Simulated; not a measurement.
# Ag4Hg2S4, r2SCAN: a self-consistent calculation at fixed positions

Program: an electronic-structure code (development build), plane waves with its own PAW datasets. The cell is disordered. It was generated, and needn't be a real material.

## Input

Lengths are in Å, energies in eV and positions fractional. Keys for the starting density, mixing and convergence are left out.

```yaml
crystal:
  lattice:
    - [5.956509, -0.115227, -0.67609]
    - [0.253968, 6.035912, -0.354364]
    - [-0.293078, -0.561649, 6.309296]
  atoms:
    - { symbol: Ag, position: [0.130587, 0.51803, 0.545163] }
    - { symbol: Ag, position: [0.722673, 0.749214, 0.680158] }
    - { symbol: Ag, position: [0.407097, 0.100934, 0.504591] }
    - { symbol: Ag, position: [0.441424, 0.527063, 0.953987] }
    - { symbol: Hg, position: [0.124859, 0.786629, 0.189005] }
    - { symbol: Hg, position: [0.880077, 0.386103, 0.127222] }
    - { symbol: S, position: [0.809678, 0.046887, 0.337616] }
    - { symbol: S, position: [0.569011, 0.069508, 0.980356] }
    - { symbol: S, position: [0.829833, 0.256751, 0.704846] }
    - { symbol: S, position: [0.1546, 0.096062, 0.933773] }
kpoints:
  mp_grid: { grid: [3, 3, 3], shift: [0.0, 0.5, 0.5] }
magnetization:
  spin_polarized: false
scf:
  occupations: { method: fermi_dirac }
  lower_state_search: "off"
hamiltonian:
  pseudopotentials: { kind: paw }
  xc: r2scan
basis:
  ecutwfc: 500
```

## Result

- Free energy: -61689.8471 eV per cell, -6168.9847 eV per atom (its zero depends on the PAW datasets)
- Energy extrapolated to zero smearing: -61689.7950 eV per cell
- Valence electrons: 140
- k-points at the start of the run: 14
- Spin: not polarised

Electrons near each atom are the smooth valence density's integral over a sphere (radii in Å: Ag 1.40, Hg 1.40, S 1.32). The spheres may overlap, only waves up to 11 Å⁻¹ are summed, and the values aren't ionic charges.

| Atom | Electrons |
|---|---|
| Ag 1 | 17.92 |
| Ag 2 | 17.83 |
| Ag 3 | 17.87 |
| Ag 4 | 17.90 |
| Hg 5 | 18.59 |
| Hg 6 | 18.66 |
| S 7 | 5.20 |
| S 8 | 5.16 |
| S 9 | 5.18 |
| S 10 | 5.16 |

Long-wave Fourier components of the smooth valence density, as its integral over the cell times exp(-iG·r), in electrons:

| h k l | d, Å | Re | Im |
|---|---|---|---|
| 0 0 1 | 6.196 | 0.02 | -0.38 |
| 0 1 0 | 5.984 | -16.4 | 6.23 |
| 1 0 0 | 5.922 | 6.29 | -4.78 |
| 0 1 -1 | 4.657 | -10.7 | 4.81 |
| 1 0 -1 | 4.654 | 9.97 | 28.6 |
| 1 1 0 | 4.222 | -9.54 | 6.18 |
| 1 -1 0 | 4.197 | -15.8 | -3.60 |
| 0 1 1 | 4.021 | -18.3 | -4.56 |
| 1 0 1 | 3.986 | -10.6 | -14.1 |
| 1 1 -1 | 3.896 | 42.1 | 4.53 |
| 1 -1 -1 | 3.486 | 24.1 | -25.1 |
| 1 -1 1 | 3.464 | -7.40 | 29.6 |
| 1 1 1 | 3.188 | 38.0 | -34.4 |
| 0 0 2 | 3.098 | 17.5 | -28.6 |

This state isn't known to be the ground state.
